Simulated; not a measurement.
# La3Ge, PBE with spin-orbit coupling: a self-consistent calculation at fixed positions

Program: an electronic-structure code (development build), plane waves with its own PAW datasets. The cell is a known structure type with other elements put in, then strained and with its atoms displaced. It was generated, and needn't be a real material.

## Input

Lengths are in Å, energies in eV and positions fractional. Keys for the starting density, mixing and convergence are left out.

```yaml
crystal:
  lattice:
    - [4.872714, -0.028533, 0.064345]
    - [-0.028533, 4.784681, -0.013199]
    - [0.064345, -0.013199, 4.833131]
  atoms:
    - { symbol: La, position: [0.005444, 0.49225, 0.487123] }
    - { symbol: La, position: [0.51512, 0.00016, 0.504228] }
    - { symbol: La, position: [0.481769, 0.497409, 0.000518] }
    - { symbol: Ge, position: [0.005548, 0.998752, 0.001588] }
kpoints:
  mp_grid: { grid: [4, 4, 4], shift: [0.5, 0.5, 0.0] }
magnetization:
  noncollinear: true
  spin_orbit: true
scf:
  occupations: { method: methfessel_paxton, width: 0.0523 }
hamiltonian:
  pseudopotentials: { kind: paw_fr }
  xc: pbe
basis:
  ecutwfc: 420
```

## Result

- Free energy: -23062.7710 eV per cell, -5765.6927 eV per atom (its zero depends on the PAW datasets)
- Energy extrapolated to zero smearing: -23062.7708 eV per cell
- Valence electrons: 47
- k-points at the start of the run: 32
- Spin: spinor wavefunctions, with every site's spin moment under 0.01 μB

Electrons near each atom are the smooth valence density's integral over a sphere (radii in Å: La 1.40, Ge 1.40). The spheres may overlap, only waves up to 11 Å⁻¹ are summed, and the values aren't ionic charges.

| Atom | Electrons |
|---|---|
| La 1 | 8.37 |
| La 2 | 8.37 |
| La 3 | 8.37 |
| Ge 4 | 12.84 |

Long-wave Fourier components of the smooth valence density, as the integral over the cell of the density times exp(-iG·r), in electrons:

| h k l | d, Å | Re | Im |
|---|---|---|---|
| 1 0 0 | 4.871 | 4.83 | -0.82 |
| 0 0 1 | 4.832 | 4.78 | -0.54 |
| 0 1 0 | 4.784 | 4.80 | -0.38 |
| 1 0 1 | 3.477 | 5.56 | -1.88 |
| 1 -1 0 | 3.433 | 5.60 | 0.91 |
| 0 1 -1 | 3.409 | 5.59 | -0.20 |
| 1 1 0 | 3.393 | 5.59 | 0.75 |
| 0 1 1 | 3.391 | 5.57 | 0.68 |
| 1 0 -1 | 3.386 | 5.67 | -0.60 |
| 1 -1 1 | 2.829 | 20.0 | -0.59 |
| 1 1 1 | 2.796 | 19.6 | 0.01 |
| 1 -1 -1 | 2.770 | 19.3 | -0.74 |
| 1 1 -1 | 2.758 | 19.2 | -0.16 |
| 2 0 0 | 2.436 | 16.0 | -0.66 |

This state isn't known to be the ground state.
